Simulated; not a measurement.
# B3LiCa4N6, a composed functional: a self-consistent calculation at fixed positions

Program: an electronic-structure code (development build), plane waves with its own PAW datasets. The cell is a slab in vacuum. It was generated, and needn't be a real material.

## Input

Lengths are in Å, energies in eV and positions fractional. Keys for the starting density, mixing and convergence are left out.

```yaml
crystal:
  lattice:
    - [6.124974, 0.0, 0.0]
    - [-1.983433, 5.784335, 0.0]
    - [0.0, 0.0, 21.1133923]
  atoms:
    - { symbol: B, position: [0.043084, 0.935426, 0.40315965] }
    - { symbol: B, position: [0.791629, 0.189935, 0.51903996] }
    - { symbol: B, position: [0.555921, 0.458002, 0.40614416] }
    - { symbol: Li, position: [0.280935, 0.706107, 0.52197997] }
    - { symbol: Ca, position: [0.045497, 0.439767, 0.40258808] }
    - { symbol: Ca, position: [0.315331, 0.197197, 0.51634637] }
    - { symbol: Ca, position: [0.797799, 0.697027, 0.51709991] }
    - { symbol: Ca, position: [0.548239, 0.947548, 0.40665527] }
    - { symbol: "N", position: [0.459854, 0.538211, 0.59741192] }
    - { symbol: "N", position: [0.616118, 0.020386, 0.52545677] }
    - { symbol: "N", position: [0.139052, 0.85823, 0.45328828] }
    - { symbol: "N", position: [0.993224, 0.390321, 0.52022418] }
    - { symbol: "N", position: [0.147008, 0.850389, 0.59014459] }
    - { symbol: "N", position: [0.466107, 0.547462, 0.44455607] }
kpoints:
  mp_grid: { grid: [3, 3, 1], shift: [0.0, 0.5, 0.0] }
magnetization:
  spin_polarized: false
scf:
  occupations: { method: fermi_dirac }
  lower_state_search: "off"
hamiltonian:
  pseudopotentials: { kind: paw }
  xc: { exchange: r2scan, correlation: pbe }
efield:
  axis: 3
  dipole_correction: true
basis:
  ecutwfc: 500
```

## Result

- Free energy: -10268.2041 eV per cell, -733.4432 eV per atom (its zero depends on the PAW datasets)
- Energy extrapolated to zero smearing: -10268.0055 eV per cell
- Valence electrons: 82
- k-points at the start of the run: 5
- Spin: not polarised

Electrons near each atom are the smooth valence density's integral over a sphere (radii in Å: B 1.15, Li 1.40, Ca 1.40, N 1.02). The spheres may overlap, only waves up to 11 Å⁻¹ are summed, and the values aren't ionic charges.

| Atom | Electrons |
|---|---|
| B 1 | 3.27 |
| B 2 | 4.54 |
| B 3 | 3.93 |
| Li 4 | 3.32 |
| Ca 5 | 8.38 |
| Ca 6 | 8.51 |
| Ca 7 | 8.51 |
| Ca 8 | 8.40 |
| N 9 | 4.25 |
| N 10 | 5.22 |
| N 11 | 5.08 |
| N 12 | 4.96 |
| N 13 | 4.31 |
| N 14 | 5.29 |

Long-wave Fourier components of the smooth valence density, as its integral over the cell times exp(-iG·r), in electrons:

| h k l | d, Å | Re | Im |
|---|---|---|---|
| 0 0 1 | 21.113 | -74.0 | -7.51 |
| 0 0 2 | 10.557 | 53.4 | 11.2 |
| 0 0 3 | 7.038 | -28.4 | -9.23 |
| 1 0 0 | 5.794 | -2.59 | -5.56 |
| 0 1 0 | 5.784 | -2.02 | 6.37 |
| 1 0 1 | 5.587 | 3.20 | 3.92 |
| 1 0 -1 | 5.587 | 1.24 | 5.31 |
| 0 1 1 | 5.579 | 0.56 | -5.46 |
| 0 1 -1 | 5.579 | 2.35 | -5.30 |
| 0 0 4 | 5.278 | 7.45 | 2.73 |
| 1 0 2 | 5.079 | -2.33 | -1.42 |
| 1 0 -2 | 5.079 | -0.06 | -2.89 |
| 0 1 2 | 5.073 | 0.94 | 2.66 |
| 0 1 -2 | 5.073 | -0.99 | 2.89 |

This state isn't known to be the ground state.
